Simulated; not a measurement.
# Mg3TbBe, PBE: a self-consistent calculation at fixed positions

Program: an electronic-structure code (development build), plane waves with its own PAW datasets. The cell is a crystal's, with a point defect. It was generated, and needn't be a real material.

## Input

Lengths are in Å, energies in eV and positions fractional. Keys for the starting density, mixing and convergence are left out.

```yaml
crystal:
  lattice:
    - [0.054127, 4.010559, 3.698175]
    - [3.677111, 0.08129, 3.671012]
    - [3.727692, 4.033977, 0.030709]
  atoms:
    - { symbol: Mg, position: [0.514965, 0.530756, 0.488142] }
    - { symbol: Tb, position: [0.963186, 0.983671, 0.005867] }
    - { symbol: Mg, position: [0.267809, 0.260879, 0.271612] }
    - { symbol: Mg, position: [0.769366, 0.745952, 0.749892] }
    - { symbol: Be, position: [0.554819, 0.441575, 0.138866] }
kpoints:
  mp_grid: { grid: [4, 4, 4], shift: [0.0, 0.5, 0.0] }
magnetization:
  spin_polarized: false
scf:
  occupations: { method: fermi_dirac }
  lower_state_search: "off"
hamiltonian:
  pseudopotentials: { kind: paw }
  xc: pbe
basis:
  ecutwfc: 420
```

## Result

- Free energy: -15798.7078 eV per cell, -3159.7416 eV per atom (its zero depends on the PAW datasets)
- Energy extrapolated to zero smearing: -15798.2834 eV per cell
- Valence electrons: 51
- k-points at the start of the run: 32
- Spin: not polarised

Electrons near each atom are the smooth valence density's integral over a sphere (radii in Å: Mg 1.40, Tb 1.40, Be 1.31). The spheres may overlap, only waves up to 11 Å⁻¹ are summed, and the values aren't ionic charges.

| Atom | Electrons |
|---|---|
| Mg 1 | 9.00 |
| Tb 2 | 16.96 |
| Mg 3 | 9.22 |
| Mg 4 | 9.08 |
| Be 5 | 2.39 |

Long-wave Fourier components of the smooth valence density, as its integral over the cell times exp(-iG·r), in electrons:

| h k l | d, Å | Re | Im |
|---|---|---|---|
| 1 1 1 | 4.411 | 8.62 | 4.70 |
| 0 0 1 | 4.365 | 6.10 | -2.10 |
| 1 0 0 | 4.331 | 4.84 | 4.58 |
| 0 1 0 | 4.291 | 4.40 | 2.59 |
| 1 0 1 | 3.980 | 5.59 | 6.59 |
| 0 1 1 | 3.674 | 4.72 | 1.78 |
| 1 1 0 | 3.669 | 5.78 | 4.36 |
| 1 1 2 | 2.737 | 29.9 | -2.24 |
| 2 1 1 | 2.718 | 28.2 | -0.44 |
| 0 1 -1 | 2.678 | 30.2 | -0.08 |
| 1 -1 0 | 2.664 | 30.6 | 0.39 |
| 1 2 1 | 2.597 | 27.9 | -1.39 |
| 1 0 -1 | 2.595 | 29.3 | 0.80 |
| 2 1 2 | 2.392 | 0.42 | 7.02 |

This state isn't known to be the ground state.
